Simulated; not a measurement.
# Sn2Ni2La, a composed functional: a self-consistent calculation at fixed positions

Program: an electronic-structure code (development build), plane waves with its own PAW datasets. The cell is a crystal's, with a point defect. It was generated, and needn't be a real material.

## Input

Lengths are in Å, energies in eV and positions fractional. Keys for the starting density, mixing and convergence are left out.

```yaml
crystal:
  lattice:
    - [-0.010582, 4.358239, 0.049942]
    - [4.408535, -0.010582, 0.071376]
    - [2.117457, 2.116789, -5.085422]
  atoms:
    - { symbol: Sn, position: [0.40987, 0.333779, 0.252588] }
    - { symbol: Ni, position: [0.604111, 0.645876, 0.733393] }
    - { symbol: La, position: [0.022547, 0.033655, 0.981256] }
    - { symbol: Ni, position: [0.763036, 0.246544, 0.501689] }
    - { symbol: Sn, position: [0.29165, 0.752864, 0.451763] }
kpoints:
  mp_grid: { grid: [5, 5, 4], shift: [0.0, 0.5, 0.5] }
magnetization:
  spin_polarized: false
scf:
  occupations: { method: gaussian, width: 0.2811 }
  lower_state_search: "off"
hamiltonian:
  pseudopotentials: { kind: paw }
  xc: { exchange: { pbe: 0.44, rpbe: 0.56 }, correlation: lyp }
basis:
  ecutwfc: 420
```

## Result

- Free energy: -29985.0636 eV per cell, -5997.0127 eV per atom (its zero depends on the PAW datasets)
- Energy extrapolated to zero smearing: -29984.9816 eV per cell
- Valence electrons: 75
- k-points at the start of the run: 50
- Spin: not polarised

Electrons near each atom are the smooth valence density's integral over a sphere (radii in Å: Sn 1.40, Ni 1.38, La 1.40). The spheres may overlap, only waves up to 11 Å⁻¹ are summed, and the values aren't ionic charges.

| Atom | Electrons |
|---|---|
| Sn 1 | 12.85 |
| Ni 2 | 17.67 |
| La 3 | 8.26 |
| Ni 4 | 17.70 |
| Sn 5 | 12.77 |

Long-wave Fourier components of the smooth valence density, as its integral over the cell times exp(-iG·r), in electrons:

| h k l | d, Å | Re | Im |
|---|---|---|---|
| 0 0 1 | 5.143 | -21.5 | 2.53 |
| 0 1 0 | 4.099 | -8.02 | -3.11 |
| 1 0 0 | 4.045 | -16.2 | 8.59 |
| 0 1 1 | 4.004 | -11.2 | -0.29 |
| 1 0 1 | 3.980 | -9.13 | -9.84 |
| 1 -1 0 | 3.107 | 3.05 | 3.50 |
| 1 1 1 | 3.090 | 3.96 | 1.45 |
| 0 1 -1 | 2.749 | 18.2 | 7.93 |
| 1 0 -1 | 2.725 | 19.3 | -4.30 |
| 1 1 0 | 2.695 | 22.8 | -9.44 |
| 1 -1 1 | 2.667 | 15.1 | 5.10 |
| 1 0 2 | 2.665 | 24.8 | 4.40 |
| 0 1 2 | 2.665 | 12.8 | -8.80 |
| 1 -1 -1 | 2.652 | 27.4 | -11.2 |

This state isn't known to be the ground state.
